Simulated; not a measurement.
# F8Mo2Ba2O2Pd, a composed functional +U: a self-consistent calculation at fixed positions

Program: an electronic-structure code (development build), plane waves with its own PAW datasets. The cell is a stack of two films. It was generated, and needn't be a real material.

## Input

Lengths are in Å, energies in eV and positions fractional. Keys for the starting density, mixing and convergence are left out.

```yaml
crystal:
  lattice:
    - [4.063094, 0.097693, -0.003013]
    - [0.097693, 4.108435, -0.049032]
    - [-0.011667, -0.189856, 15.354765]
  atoms:
    - { symbol: F, position: [0.891987, 0.74392, 0.070038] }
    - { symbol: F, position: [0.93335, 0.68458, 0.298604] }
    - { symbol: F, position: [0.41778, 0.244528, 0.062053] }
    - { symbol: F, position: [0.39283, 0.214567, 0.295585] }
    - { symbol: F, position: [0.40724, 0.726793, 0.184407] }
    - { symbol: F, position: [0.394709, 0.74761, 0.417025] }
    - { symbol: Mo, position: [0.409655, 0.734754, 0.064257], spin: 2.0 }
    - { symbol: Mo, position: [0.425938, 0.744766, 0.29907], spin: -2.0 }
    - { symbol: F, position: [0.0944, 0.351356, 0.912672] }
    - { symbol: F, position: [0.664611, 0.85226, 0.920368] }
    - { symbol: Ba, position: [0.598368, 0.351374, 0.794849] }
    - { symbol: Ba, position: [0.603175, 0.397439, 0.550361] }
    - { symbol: O, position: [0.525879, 0.928979, 0.660326] }
    - { symbol: O, position: [0.099053, 0.427619, 0.674148] }
    - { symbol: Pd, position: [0.107519, 0.879092, 0.680318], spin: 1.0 }
kpoints:
  mp_grid: { grid: [5, 5, 2], shift: [0.0, 0.0, 0.5] }
magnetization:
  spin_polarized: true
scf:
  occupations: { method: gaussian, width: 0.0972 }
hamiltonian:
  pseudopotentials: { kind: paw }
  xc: { exchange: { rpbe: 0.59, b88: 0.41 }, correlation: pbesol }
  hubbard:
    projectors: all-electron-ortho-atomic
    sites: [{ species: Mo, l: d, u_eff: 3.81 }]
basis:
  ecutwfc: 420
```

## Result

- Free energy: -36524.6697 eV per cell, -2434.9780 eV per atom (its zero depends on the PAW datasets)
- Energy extrapolated to zero smearing: -36524.6599 eV per cell
- Valence electrons: 134
- k-points at the start of the run: 25
- Spin: collinear
- Total spin moment of the cell: about -0.2 μB

Electrons near each atom are the smooth valence density's integral over a sphere (radii in Å: F 0.96, Mo 1.40, Ba 1.40, O 0.95, Pd 1.40). The spheres may overlap, only waves up to 11 Å⁻¹ are summed, and the values aren't ionic charges. The spin moments are the program's own, from other spheres that don't overlap.

| Atom | Electrons | Spin moment, μB |
|---|---|---|
| F 1 | 6.79 | 0.04 |
| F 2 | 6.79 | -0.04 |
| F 3 | 6.77 | 0.04 |
| F 4 | 6.80 | -0.05 |
| F 5 | 7.01 | -0.03 |
| F 6 | 6.85 | -0.06 |
| Mo 7 | 12.75 | 1.39 |
| Mo 8 | 13.67 | -1.26 |
| F 9 | 6.63 | -0.07 |
| F 10 | 6.64 | -0.05 |
| Ba 11 | 7.39 | 0.00 |
| Ba 12 | 7.39 | 0.00 |
| O 13 | 5.78 | 0.00 |
| O 14 | 5.71 | 0.00 |
| Pd 15 | 18.05 | 0.00 |

Long-wave Fourier components of the smooth valence density, as its integral over the cell times exp(-iG·r), in electrons:

| h k l | d, Å | Re | Im |
|---|---|---|---|
| 0 0 1 | 15.351 | 6.24 | -1.57 |
| 0 0 2 | 7.676 | -14.9 | -14.6 |
| 0 0 3 | 5.117 | 37.8 | -1.67 |
| 0 1 0 | 4.104 | -0.68 | 33.2 |
| 1 0 0 | 4.060 | -23.0 | -19.9 |
| 0 1 -1 | 3.989 | -20.2 | -6.72 |
| 0 1 1 | 3.941 | 15.9 | 7.25 |
| 1 0 -1 | 3.925 | 3.88 | -18.6 |
| 1 0 1 | 3.924 | -9.33 | 26.3 |
| 0 0 4 | 3.838 | -7.51 | -6.49 |
| 0 1 -2 | 3.656 | -13.1 | 0.52 |
| 1 0 -2 | 3.590 | 2.98 | 13.2 |
| 1 0 2 | 3.588 | -12.7 | 5.88 |
| 0 1 2 | 3.583 | 3.69 | -13.0 |

This state isn't known to be the ground state.
